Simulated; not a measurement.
# P2F4, a composed functional: a self-consistent calculation at fixed positions

Program: an electronic-structure code (development build), plane waves with its own PAW datasets. The cell is a known structure type with other elements put in, then strained and with its atoms displaced. It was generated, and needn't be a real material.

## Input

Lengths are in Å, energies in eV and positions fractional. Keys for the starting density, mixing and convergence are left out.

```yaml
crystal:
  lattice:
    - [5.13075, 0.061286, -0.085612]
    - [0.061286, 5.12348, 0.00504]
    - [-0.058458, 0.003441, 3.390514]
  atoms:
    - { symbol: P, position: [0.972091, 0.007197, 0.039189] }
    - { symbol: P, position: [0.517403, 0.485325, 0.480115] }
    - { symbol: F, position: [0.296753, 0.306271, 0.018999] }
    - { symbol: F, position: [0.180501, 0.824053, 0.458015] }
    - { symbol: F, position: [0.697876, 0.687263, 0.985147] }
    - { symbol: F, position: [0.800502, 0.19328, 0.514824] }
kpoints:
  mp_grid: { grid: [4, 4, 5], shift: [0.5, 0.0, 0.5] }
magnetization:
  spin_polarized: false
scf:
  occupations: { method: fermi_dirac }
  lower_state_search: "off"
hamiltonian:
  pseudopotentials: { kind: paw }
  xc: { exchange: rpw86, correlation: lyp }
basis:
  ecutwfc: 420
```

## Result

- Free energy: -4799.3074 eV per cell, -799.8846 eV per atom (its zero depends on the PAW datasets)
- Energy extrapolated to zero smearing: -4799.2424 eV per cell
- Valence electrons: 38
- k-points at the start of the run: 40
- Spin: not polarised

Electrons near each atom are the smooth valence density's integral over a sphere (radii in Å: P 1.39, F 0.96). The spheres may overlap, only waves up to 11 Å⁻¹ are summed, and the values aren't ionic charges.

| Atom | Electrons |
|---|---|
| P 1 | 4.02 |
| P 2 | 3.88 |
| F 3 | 6.60 |
| F 4 | 6.63 |
| F 5 | 6.62 |
| F 6 | 6.66 |

Long-wave Fourier components of the smooth valence density, as its integral over the cell times exp(-iG·r), in electrons:

| h k l | d, Å | Re | Im |
|---|---|---|---|
| 1 0 0 | 5.127 | 0.75 | 1.02 |
| 0 1 0 | 5.122 | 0.42 | -0.77 |
| 1 1 0 | 3.668 | 6.93 | -0.03 |
| 1 -1 0 | 3.581 | 7.63 | -0.95 |
| 0 0 1 | 3.389 | 0.17 | -1.77 |
| 1 0 -1 | 2.873 | -1.54 | 0.24 |
| 0 1 1 | 2.830 | -4.54 | -0.21 |
| 0 1 -1 | 2.823 | -5.78 | 0.88 |
| 1 0 1 | 2.784 | -6.90 | -0.82 |
| 2 0 0 | 2.564 | -13.1 | -0.98 |
| 0 2 0 | 2.561 | -11.8 | 0.50 |
| 1 1 -1 | 2.518 | -17.6 | 0.81 |
| 1 -1 -1 | 2.494 | 17.3 | 1.01 |
| 1 1 1 | 2.462 | -16.2 | -1.17 |

This state isn't known to be the ground state.
